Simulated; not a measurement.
# EuO2Co, LDA: a self-consistent calculation at fixed positions

Program: an electronic-structure code (development build), plane waves with its own PAW datasets. The cell is a known structure type with other elements put in, at an estimated volume. It was generated, and needn't be a real material.

## Input

Lengths are in Å, energies in eV and positions fractional. Keys for the starting density, mixing and convergence are left out.

```yaml
crystal:
  lattice:
    - [3.267988, 0.0, 0.0]
    - [-1.633994, 2.830163, 0.0]
    - [0.0, -1.886772, 5.461415]
  atoms:
    - { symbol: Eu, position: [0.0, 0.0, 0.0], spin: 5.91, spin_axis: [0.0, 0.0, 1.0] }
    - { symbol: O, position: [0.234, 0.468, 0.702] }
    - { symbol: O, position: [0.766, 0.532, 0.298] }
    - { symbol: Co, position: [0.5, 0.0, 0.5], spin: 2.53, spin_axis: [0.86603, 0.0, 0.5] }
kpoints:
  mp_grid: { grid: [6, 7, 4], shift: [0.0, 0.0, 0.0] }
magnetization:
  noncollinear: true
  spin_orbit: false
scf:
  occupations: { method: fermi_dirac, width: 0.0481 }
hamiltonian:
  pseudopotentials: { kind: paw }
  xc: lda
basis:
  ecutwfc: 420
```

## Result

The moments were held by a constraint that the input above leaves out: spin_locking {"lock_directions": true}.

- Free energy: -14740.2613 eV per cell, -3685.0653 eV per atom (its zero depends on the PAW datasets)
- Energy extrapolated to zero smearing: -14740.2228 eV per cell
- Valence electrons: 46
- k-points at the start of the run: 86
- Spin: spinor wavefunctions
- Total spin moment of the cell: about (2.3, 0.0, 8.1) μB

Electrons near each atom are the smooth valence density's integral over a sphere (radii in Å: Eu 1.40, O 0.95, Co 1.39). The spheres may overlap, only waves up to 11 Å⁻¹ are summed, and the values aren't ionic charges. The spin moments are the program's own, under a smooth weight round each atom that overlaps its neighbours', so an atom can show some of a neighbour's spin and they needn't add up to the total.

| Atom | Electrons | Spin moment (x, y, z), μB |
|---|---|---|
| Eu 1 | 14.94 | 0.00, 0.00, 6.28 |
| O 2 | 5.60 | 0.23, 0.00, 0.17 |
| O 3 | 5.60 | 0.23, 0.00, 0.17 |
| Co 4 | 16.34 | 1.97, 0.00, 1.13 |

Long-wave Fourier components of the smooth valence density, as its integral over the cell times exp(-iG·r), in electrons:

| h k l | d, Å | Re | Im |
|---|---|---|---|
| 0 0 1 | 5.461 | -4.69 | 0.00 |
| 0 1 -1 | 2.789 | -2.11 | 0.00 |
| 1 0 0 | 2.789 | -2.11 | 0.00 |
| 1 -1 0 | 2.789 | -2.11 | 0.00 |
| 0 0 2 | 2.731 | 13.8 | 0.00 |
| 0 1 0 | 2.675 | 12.4 | 0.00 |
| 1 0 -1 | 2.675 | 12.4 | 0.00 |
| 1 -1 1 | 2.675 | 12.4 | 0.00 |
| 0 1 -2 | 2.328 | 24.9 | 0.00 |
| 1 0 1 | 2.328 | 24.9 | 0.00 |
| 1 -1 -1 | 2.328 | 24.9 | 0.00 |
| 0 1 1 | 2.142 | -0.42 | 0.00 |
| 1 0 -2 | 2.142 | -0.42 | 0.00 |
| 1 -1 2 | 2.142 | -0.42 | 0.00 |
